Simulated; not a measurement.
# V2N2, PBE: a self-consistent calculation at fixed positions

Program: an electronic-structure code (development build), plane waves with its own PAW datasets. The cell is a known structure type with other elements put in, then strained and with its atoms displaced. It was generated, and needn't be a real material.

## Input

Lengths are in Å, energies in eV and positions fractional. Keys for the starting density, mixing and convergence are left out.

```yaml
crystal:
  lattice:
    - [1.400208, 2.426604, -0.001431]
    - [-1.395549, 2.423915, 0.002363]
    - [-0.007421, 0.001053, 5.470642]
  atoms:
    - { symbol: V, position: [0.005735, 0.007075, 0.999954] }
    - { symbol: V, position: [0.99327, 0.997442, 0.499869] }
    - { symbol: "N", position: [0.318086, 0.332882, 0.24754] }
    - { symbol: "N", position: [0.670893, 0.677255, 0.753077] }
kpoints:
  mp_grid: { grid: [7, 7, 4], shift: [0.5, 0.5, 0.0] }
magnetization:
  spin_polarized: false
scf:
  occupations: { method: fermi_dirac }
  lower_state_search: "off"
hamiltonian:
  pseudopotentials: { kind: paw }
  xc: pbe
basis:
  ecutwfc: 420
```

## Result

- Free energy: -6596.8808 eV per cell, -1649.2202 eV per atom (its zero depends on the PAW datasets)
- Energy extrapolated to zero smearing: -6596.8466 eV per cell
- Valence electrons: 36
- k-points at the start of the run: 99
- Spin: not polarised

Electrons near each atom are the smooth valence density's integral over a sphere (radii in Å: V 1.40, N 1.02). The spheres may overlap, only waves up to 11 Å⁻¹ are summed, and the values aren't ionic charges.

| Atom | Electrons |
|---|---|
| V 1 | 12.89 |
| V 2 | 12.81 |
| N 3 | 4.95 |
| N 4 | 4.95 |

Long-wave Fourier components of the smooth valence density, as its integral over the cell times exp(-iG·r), in electrons:

| h k l | d, Å | Re | Im |
|---|---|---|---|
| 0 0 1 | 5.471 | 0.15 | -0.01 |
| 0 0 2 | 2.735 | 9.20 | 0.04 |
| 1 1 0 | 2.425 | 10.7 | -0.16 |
| 1 0 0 | 2.424 | 11.5 | -0.04 |
| 0 1 0 | 2.420 | 11.3 | -0.11 |
| 1 0 -1 | 2.218 | 4.29 | -0.34 |
| 1 1 1 | 2.217 | 3.87 | -0.89 |
| 1 1 -1 | 2.217 | -3.98 | -0.91 |
| 0 1 1 | 2.215 | -4.31 | -0.24 |
| 1 0 1 | 2.215 | -4.36 | -0.65 |
| 0 1 -1 | 2.211 | 4.20 | -0.51 |
| 0 0 3 | 1.823 | -0.19 | -0.01 |
| 1 0 -2 | 1.816 | 11.7 | 0.09 |
| 1 1 2 | 1.815 | 12.1 | -0.09 |

This state isn't known to be the ground state.
